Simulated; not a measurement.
# Co2Pb2Cl2Rh8, LDA: a self-consistent calculation at fixed positions

Program: an electronic-structure code (development build), plane waves with its own PAW datasets. The cell is disordered. It was generated, and needn't be a real material.

## Input

Lengths are in Å, energies in eV and positions fractional. Keys for the starting density, mixing and convergence are left out.

```yaml
crystal:
  lattice:
    - [7.351182, 0.580603, 0.159654]
    - [0.724455, 6.930248, -0.363554]
    - [0.811854, 0.866768, 6.079151]
  atoms:
    - { symbol: Co, position: [0.837933, 0.436781, 0.540363] }
    - { symbol: Co, position: [0.373648, 0.927703, 0.500493] }
    - { symbol: Pb, position: [0.191562, 0.982036, 0.129284] }
    - { symbol: Pb, position: [0.898201, 0.737053, 0.212403] }
    - { symbol: Cl, position: [0.627785, 0.043587, 0.216896] }
    - { symbol: Cl, position: [0.05372, 0.359869, 0.195678] }
    - { symbol: Rh, position: [0.533941, 0.604997, 0.263795] }
    - { symbol: Rh, position: [0.893263, 0.015364, 0.549749] }
    - { symbol: Rh, position: [0.142515, 0.223891, 0.722885] }
    - { symbol: Rh, position: [0.539375, 0.653161, 0.793742] }
    - { symbol: Rh, position: [0.784429, 0.325691, 0.986808] }
    - { symbol: Rh, position: [0.396172, 0.312891, 0.020014] }
    - { symbol: Rh, position: [0.526608, 0.256444, 0.560273] }
    - { symbol: Rh, position: [0.045925, 0.642019, 0.759046] }
kpoints:
  mp_grid: { grid: [3, 3, 3], shift: [0.0, 0.0, 0.0] }
magnetization:
  spin_polarized: false
scf:
  occupations: { method: fermi_dirac }
  lower_state_search: "off"
hamiltonian:
  pseudopotentials: { kind: paw }
  xc: lda
basis:
  ecutwfc: 420
```

## Result

- Free energy: -85628.9570 eV per cell, -6116.3541 eV per atom (its zero depends on the PAW datasets)
- Energy extrapolated to zero smearing: -85628.3714 eV per cell
- Valence electrons: 212
- k-points at the start of the run: 14
- Spin: not polarised

Electrons near each atom are the smooth valence density's integral over a sphere (radii in Å: Co 1.39, Pb 1.40, Cl 1.28, Rh 1.40). The spheres may overlap, only waves up to 11 Å⁻¹ are summed, and the values aren't ionic charges.

| Atom | Electrons |
|---|---|
| Co 1 | 16.26 |
| Co 2 | 16.16 |
| Pb 3 | 11.99 |
| Pb 4 | 12.05 |
| Cl 5 | 6.18 |
| Cl 6 | 6.24 |
| Rh 7 | 15.83 |
| Rh 8 | 15.79 |
| Rh 9 | 15.87 |
| Rh 10 | 15.73 |
| Rh 11 | 15.86 |
| Rh 12 | 15.89 |
| Rh 13 | 15.79 |
| Rh 14 | 15.73 |

Long-wave Fourier components of the smooth valence density, as its integral over the cell times exp(-iG·r), in electrons:

| h k l | d, Å | Re | Im |
|---|---|---|---|
| 1 0 0 | 7.175 | -4.89 | 9.01 |
| 0 1 0 | 6.844 | -13.8 | -17.9 |
| 0 0 1 | 6.095 | -14.2 | 11.9 |
| 1 1 0 | 5.426 | 5.18 | -24.3 |
| 1 0 1 | 5.026 | 6.11 | 2.61 |
| 0 1 1 | 4.729 | -7.06 | -15.8 |
| 1 -1 0 | 4.584 | 6.39 | -25.5 |
| 1 1 1 | 4.447 | 2.65 | 4.96 |
| 0 1 -1 | 4.392 | -31.2 | 5.71 |
| 1 0 -1 | 4.339 | -6.75 | -21.3 |
| 1 1 -1 | 3.747 | 1.15 | 12.1 |
| 1 -1 1 | 3.745 | 10.3 | -5.40 |
| 2 0 0 | 3.587 | 28.4 | 16.8 |
| 1 -1 -1 | 3.587 | 21.4 | 6.51 |

This state isn't known to be the ground state.
